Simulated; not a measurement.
# Al4As4, a composed functional: a self-consistent calculation at fixed positions

Program: an electronic-structure code (development build), plane waves with its own PAW datasets. The cell is a slab in vacuum. It was generated, and needn't be a real material.

## Input

Lengths are in Å, energies in eV and positions fractional. Keys for the starting density, mixing and convergence are left out.

```yaml
crystal:
  lattice:
    - [3.982196, 0.0, 0.0]
    - [1.803724, -3.430351, 0.0]
    - [0.0, 0.0, 20.813552]
  atoms:
    - { symbol: Al, position: [0.090796, 0.152484, 0.051089] }
    - { symbol: Al, position: [0.509105, 0.386993, 0.190337] }
    - { symbol: Al, position: [0.883858, 0.721052, 0.351037] }
    - { symbol: Al, position: [0.338776, 0.970154, 0.494559] }
    - { symbol: As, position: [0.520729, 0.401036, 0.095335] }
    - { symbol: As, position: [0.882329, 0.639438, 0.242274] }
    - { symbol: As, position: [0.145818, 0.049422, 0.396001] }
    - { symbol: As, position: [0.646089, 0.285057, 0.534933] }
kpoints:
  mp_grid: { grid: [5, 5, 1], shift: [0.0, 0.0, 0.0] }
magnetization:
  spin_polarized: false
scf:
  occupations: { method: fermi_dirac }
  lower_state_search: "off"
hamiltonian:
  pseudopotentials: { kind: paw }
  xc: { exchange: pbe, correlation: lyp }
basis:
  ecutwfc: 420
```

## Result

- Free energy: -21575.5619 eV per cell, -2696.9452 eV per atom (its zero depends on the PAW datasets)
- Energy extrapolated to zero smearing: -21575.4726 eV per cell
- Valence electrons: 72
- k-points at the start of the run: 13
- Spin: not polarised

Electrons near each atom are the smooth valence density's integral over a sphere (radii in Å: Al 1.40, As 1.40). The spheres may overlap, only waves up to 11 Å⁻¹ are summed, and the values aren't ionic charges.

| Atom | Electrons |
|---|---|
| Al 1 | 2.11 |
| Al 2 | 2.72 |
| Al 3 | 2.42 |
| Al 4 | 2.56 |
| As 5 | 14.64 |
| As 6 | 14.37 |
| As 7 | 14.52 |
| As 8 | 14.17 |

Long-wave Fourier components of the smooth valence density, as its integral over the cell times exp(-iG·r), in electrons:

| h k l | d, Å | Re | Im |
|---|---|---|---|
| 0 0 1 | 20.814 | -14.1 | -35.0 |
| 0 0 2 | 10.407 | 9.66 | -7.75 |
| 0 0 3 | 6.938 | -11.6 | -5.83 |
| 0 0 4 | 5.203 | 1.15 | -10.3 |
| 0 0 5 | 4.163 | -2.64 | -1.15 |
| 1 0 0 | 3.525 | -2.83 | 8.40 |
| 1 0 1 | 3.475 | -5.76 | -7.47 |
| 1 0 -1 | 3.475 | -8.47 | 7.42 |
| 0 0 6 | 3.469 | -24.0 | -18.5 |
| 0 1 0 | 3.430 | -7.42 | -12.3 |
| 0 1 1 | 3.385 | -9.11 | 12.5 |
| 0 1 -1 | 3.385 | -19.1 | 1.16 |
| 1 1 0 | 3.362 | 12.1 | 0.41 |
| 1 0 2 | 3.338 | -2.32 | 16.7 |

This state isn't known to be the ground state.
